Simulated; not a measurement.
# Zn2Al4O8, LDA: a self-consistent calculation at fixed positions

Program: an electronic-structure code (development build), plane waves with its own PAW datasets. The cell is a slab in vacuum. It was generated, and needn't be a real material.

## Input

Lengths are in Å, energies in eV and positions fractional. Keys for the starting density, mixing and convergence are left out.

```yaml
crystal:
  lattice:
    - [5.659426, 0.0, 0.0]
    - [2.860424, 4.854632, 0.0]
    - [0.0, 0.0, 19.89655316]
  atoms:
    - { symbol: Zn, position: [0.403565, 0.472725, 0.59665399] }
    - { symbol: Zn, position: [0.105735, 0.1175, 0.55178317] }
    - { symbol: Al, position: [0.630605, 0.61145, 0.46470632] }
    - { symbol: Al, position: [0.120822, 0.565101, 0.45766083] }
    - { symbol: Al, position: [0.746092, 0.762378, 0.57657765] }
    - { symbol: Al, position: [0.584271, 0.095988, 0.45763406] }
    - { symbol: O, position: [0.25896, 0.297166, 0.40667857] }
    - { symbol: O, position: [0.449063, 0.932076, 0.5105302] }
    - { symbol: O, position: [0.430443, 0.434508, 0.50879384] }
    - { symbol: O, position: [0.945068, 0.466087, 0.51481934] }
    - { symbol: O, position: [0.732118, 0.300034, 0.40334601] }
    - { symbol: O, position: [0.883102, 0.958954, 0.52766705] }
    - { symbol: O, position: [0.351111, 0.698906, 0.41529419] }
    - { symbol: O, position: [0.765339, 0.779428, 0.41435169] }
kpoints:
  mp_grid: { grid: [4, 4, 1], shift: [0.0, 0.5, 0.0] }
magnetization:
  spin_polarized: false
scf:
  occupations: { method: fermi_dirac }
hamiltonian:
  pseudopotentials: { kind: paw }
  xc: lda
basis:
  ecutwfc: 420
efield:
  axis: 3
  dipole_correction: true
```

## Result

- Free energy: -12985.5245 eV per cell, -927.5375 eV per atom (its zero depends on the PAW datasets)
- Energy extrapolated to zero smearing: -12985.4274 eV per cell
- Valence electrons: 84
- k-points at the start of the run: 8
- Spin: not polarised

Electrons near each atom are the smooth valence density's integral over a sphere (radii in Å: Zn 1.40, Al 1.40, O 0.95). The spheres may overlap, only waves up to 11 Å⁻¹ are summed, and the values aren't ionic charges.

| Atom | Electrons |
|---|---|
| Zn 1 | 11.51 |
| Zn 2 | 11.94 |
| Al 3 | 4.88 |
| Al 4 | 4.62 |
| Al 5 | 2.69 |
| Al 6 | 4.14 |
| O 7 | 5.64 |
| O 8 | 5.88 |
| O 9 | 5.87 |
| O 10 | 5.91 |
| O 11 | 5.36 |
| O 12 | 5.70 |
| O 13 | 5.52 |
| O 14 | 5.80 |

Long-wave Fourier components of the smooth valence density, as its integral over the cell times exp(-iG·r), in electrons:

| h k l | d, Å | Re | Im |
|---|---|---|---|
| 0 0 1 | 19.897 | -75.6 | -0.93 |
| 0 0 2 | 9.948 | 53.8 | 0.77 |
| 0 0 3 | 6.632 | -26.6 | 1.37 |
| 0 0 4 | 4.974 | 2.96 | -5.70 |
| 1 1 0 | 4.903 | 4.28 | 1.16 |
| 1 0 0 | 4.876 | -6.24 | -7.26 |
| 0 1 0 | 4.855 | -7.78 | -5.81 |
| 1 1 1 | 4.761 | -3.77 | 4.13 |
| 1 1 -1 | 4.761 | -2.37 | -4.46 |
| 1 0 1 | 4.736 | 9.40 | 6.76 |
| 1 0 -1 | 4.736 | -0.25 | 5.96 |
| 0 1 1 | 4.716 | 7.63 | 4.64 |
| 0 1 -1 | 4.716 | 3.68 | 5.49 |
| 1 1 2 | 4.398 | 0.39 | -9.43 |

This state isn't known to be the ground state.
